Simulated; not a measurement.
# Si2Sc, PBE: a self-consistent calculation at fixed positions

Program: an electronic-structure code (development build), plane waves with its own PAW datasets. The cell is a known structure type with other elements put in, at an estimated volume. It was generated, and needn't be a real material.

## Input

Lengths are in Å, energies in eV and positions fractional. Keys for the starting density, mixing and convergence are left out.

```yaml
crystal:
  lattice:
    - [1.413168, 2.447575, 0.0]
    - [1.413168, -2.447575, 0.0]
    - [0.0, 0.0, -6.62832]
  atoms:
    - { symbol: Si, position: [0.5, 0.0, 0.66] }
    - { symbol: Si, position: [0.0, 0.5, 0.34] }
    - { symbol: Sc, position: [0.0, 0.0, 0.0] }
kpoints:
  mp_grid: { grid: [7, 7, 3], shift: [0.0, 0.0, 0.5] }
magnetization:
  spin_polarized: false
scf:
  occupations: { method: fermi_dirac }
  lower_state_search: "off"
hamiltonian:
  pseudopotentials: { kind: paw }
  xc: pbe
basis:
  ecutwfc: 420
```

## Result

- Free energy: -3406.8769 eV per cell, -1135.6256 eV per atom (its zero depends on the PAW datasets)
- Energy extrapolated to zero smearing: -3406.8457 eV per cell
- Valence electrons: 19
- k-points at the start of the run: 32
- Spin: not polarised

Electrons near each atom are the smooth valence density's integral over a sphere (radii in Å: Si 1.40, Sc 1.40). The spheres may overlap, only waves up to 11 Å⁻¹ are summed, and the values aren't ionic charges.

| Atom | Electrons |
|---|---|
| Si 1 | 3.41 |
| Si 2 | 3.41 |
| Sc 3 | 10.06 |

Long-wave Fourier components of the smooth valence density, as its integral over the cell times exp(-iG·r), in electrons:

| h k l | d, Å | Re | Im |
|---|---|---|---|
| 0 0 1 | 6.628 | 6.35 | 0.00 |
| 0 0 2 | 3.314 | 5.71 | 0.00 |
| 0 1 0 | 2.448 | 5.28 | 0.00 |
| 1 0 0 | 2.448 | 5.28 | 0.00 |
| 1 -1 0 | 2.448 | 4.25 | 0.00 |
| 0 1 1 | 2.296 | 4.86 | 0.55 |
| 0 1 -1 | 2.296 | 4.86 | -0.55 |
| 1 0 1 | 2.296 | 4.86 | -0.55 |
| 1 0 -1 | 2.296 | 4.86 | 0.55 |
| 1 -1 1 | 2.296 | 5.15 | 0.00 |
| 1 -1 -1 | 2.296 | 5.15 | 0.00 |
| 0 0 3 | 2.209 | 4.95 | 0.00 |
| 0 1 2 | 1.969 | 3.99 | 0.07 |
| 0 1 -2 | 1.969 | 3.99 | -0.07 |

This state isn't known to be the ground state.
